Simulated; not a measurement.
# O8Mg2CuLi2, a composed functional +U: a self-consistent calculation at fixed positions

Program: an electronic-structure code (development build), plane waves with its own PAW datasets. The cell is a known structure type with other elements put in, at an estimated volume. It was generated, and needn't be a real material.

## Input

Lengths are in Å, energies in eV and positions fractional. Keys for the starting density, mixing and convergence are left out.

```yaml
crystal:
  lattice:
    - [4.913213, 0.0, 0.0]
    - [2.208151, 4.968934, 0.0]
    - [0.407319, 1.923551, 5.48276]
  atoms:
    - { symbol: O, position: [0.2779, 0.2686, 0.089] }
    - { symbol: O, position: [0.7221, 0.7314, 0.911] }
    - { symbol: Mg, position: [0.2732, 0.9619, 0.3385] }
    - { symbol: Mg, position: [0.7268, 0.0381, 0.6615] }
    - { symbol: Cu, position: [0.5, 0.5, 0.0] }
    - { symbol: O, position: [0.8479, 0.2218, 0.3494] }
    - { symbol: O, position: [0.1521, 0.7782, 0.6506] }
    - { symbol: Li, position: [0.943, 0.573, 0.236] }
    - { symbol: Li, position: [0.057, 0.427, 0.764] }
    - { symbol: O, position: [0.2377, 0.7505, 0.181] }
    - { symbol: O, position: [0.7623, 0.2495, 0.819] }
    - { symbol: O, position: [0.664, 0.7878, 0.4381] }
    - { symbol: O, position: [0.336, 0.2122, 0.5619] }
kpoints:
  mp_grid: { grid: [4, 4, 4], shift: [0.0, 0.0, 0.5] }
magnetization:
  spin_polarized: false
scf:
  occupations: { method: methfessel_paxton, width: 0.0285 }
  lower_state_search: "off"
hamiltonian:
  pseudopotentials: { kind: paw }
  xc: { exchange: slater, correlation: pbe }
  hubbard: { projectors: atomic, sites: [{ species: Cu, l: d, u_eff: 5.51 }] }
basis:
  ecutwfc: 420
```

## Result

- Free energy: -15063.2442 eV per cell, -1158.7111 eV per atom (its zero depends on the PAW datasets)
- Energy extrapolated to zero smearing: -15063.2442 eV per cell
- Valence electrons: 93
- k-points at the start of the run: 32
- Spin: not polarised

Electrons near each atom are the smooth valence density's integral over a sphere (radii in Å: O 0.95, Mg 1.40, Cu 1.40, Li 1.40). The spheres may overlap, only waves up to 11 Å⁻¹ are summed, and the values aren't ionic charges.

| Atom | Electrons |
|---|---|
| O 1 | 5.44 |
| O 2 | 5.44 |
| Mg 3 | 11.27 |
| Mg 4 | 11.27 |
| Cu 5 | 19.02 |
| O 6 | 5.36 |
| O 7 | 5.36 |
| Li 8 | 3.55 |
| Li 9 | 3.55 |
| O 10 | 5.42 |
| O 11 | 5.42 |
| O 12 | 5.35 |
| O 13 | 5.35 |

Eigenvalues of the Hubbard occupation matrices (for one spin):

- Cu 5 3d: 0.82 0.94 0.99 0.99 0.99

Long-wave Fourier components of the smooth valence density, as its integral over the cell times exp(-iG·r), in electrons:

| h k l | d, Å | Re | Im |
|---|---|---|---|
| 0 0 1 | 5.483 | 5.76 | 0.00 |
| 0 1 0 | 4.689 | -1.34 | 0.00 |
| 1 0 0 | 4.477 | -15.0 | 0.00 |
| 0 1 1 | 4.344 | -24.5 | 0.00 |
| 1 1 0 | 4.203 | 13.2 | 0.00 |
| 1 1 1 | 3.775 | -1.00 | 0.00 |
| 1 0 -1 | 3.602 | 2.13 | 0.00 |
| 1 0 1 | 3.348 | -28.6 | 0.00 |
| 0 1 -1 | 3.093 | -30.1 | 0.00 |
| 1 1 -1 | 3.021 | 26.7 | 0.00 |
| 0 1 2 | 2.806 | -17.9 | 0.00 |
| 0 0 2 | 2.741 | 5.64 | 0.00 |
| 1 -1 0 | 2.731 | 6.13 | 0.00 |
| 1 -1 -1 | 2.716 | 25.0 | 0.00 |

This state isn't known to be the ground state.
